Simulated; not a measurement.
# Rb2Ag2Br4, HSE06: a self-consistent calculation at fixed positions

Program: an electronic-structure code (development build), plane waves with its own PAW datasets. The cell is a known structure type with other elements put in, then strained and with its atoms displaced. It was generated, and needn't be a real material.

## Input

Lengths are in Å, energies in eV and positions fractional. Keys for the starting density, mixing and convergence are left out.

```yaml
crystal:
  lattice:
    - [0.013973, 4.570425, 0.008934]
    - [10.031908, -2.254835, 0.049267]
    - [-0.032126, -0.011612, -5.826799]
  atoms:
    - { symbol: Rb, position: [0.578684, 0.145469, 0.783828] }
    - { symbol: Rb, position: [0.397243, 0.827022, 0.235934] }
    - { symbol: Ag, position: [0.183084, 0.42638, 0.298584] }
    - { symbol: Ag, position: [0.806167, 0.60159, 0.706927] }
    - { symbol: Br, position: [0.978068, 0.885384, 0.786948] }
    - { symbol: Br, position: [0.061773, 0.135205, 0.267176] }
    - { symbol: Br, position: [0.271411, 0.436001, 0.75416] }
    - { symbol: Br, position: [0.780556, 0.559441, 0.243782] }
kpoints:
  mp_grid: { grid: [3, 1, 2], shift: [0, 0, 0] }
magnetization:
  spin_polarized: false
scf:
  occupations: { method: fermi_dirac, width: 0.0671 }
hamiltonian:
  pseudopotentials: { kind: paw }
  xc: hse06
basis:
  ecutwfc: 420
```

## Result

The hybrid ran on the mesh above. Its free energy and density were then corrected to a 4×2×3 mesh, by adding the change that a PBE run showed between the two meshes.

- Free energy: -32876.2619 eV per cell, -4109.5327 eV per atom (its zero depends on the PAW datasets)
- Valence electrons: 84
- k-points at the start of the run: 4
- Spin: not polarised

Electrons near each atom are the smooth valence density's integral over a sphere (radii in Å: Rb 1.40, Ag 1.40, Br 1.40). The spheres may overlap, only waves up to 11 Å⁻¹ are summed, and the values aren't ionic charges.

| Atom | Electrons |
|---|---|
| Rb 1 | 7.44 |
| Rb 2 | 7.44 |
| Ag 3 | 17.96 |
| Ag 4 | 17.89 |
| Br 5 | 6.09 |
| Br 6 | 6.08 |
| Br 7 | 6.13 |
| Br 8 | 6.17 |

Long-wave Fourier components of the smooth valence density, as its integral over the cell times exp(-iG·r), in electrons:

| h k l | d, Å | Re | Im |
|---|---|---|---|
| 0 1 0 | 10.038 | -24.9 | 2.65 |
| 0 0 1 | 5.827 | -6.41 | -0.08 |
| 0 1 -1 | 5.063 | 18.1 | -2.30 |
| 0 2 0 | 5.019 | 16.5 | -3.32 |
| 0 1 1 | 5.016 | 0.27 | 2.85 |
| 1 0 0 | 4.462 | 11.2 | -1.60 |
| 1 -1 0 | 4.450 | 5.80 | -0.36 |
| 0 2 -1 | 3.823 | -24.1 | 2.60 |
| 1 1 0 | 3.785 | -22.6 | 1.03 |
| 0 2 1 | 3.783 | 16.1 | -0.80 |
| 1 -2 0 | 3.764 | -23.3 | -2.78 |
| 1 0 -1 | 3.553 | 21.0 | 3.09 |
| 1 -1 -1 | 3.539 | -29.5 | -5.81 |
| 1 -1 1 | 3.534 | 25.1 | 2.67 |

This state isn't known to be the ground state.
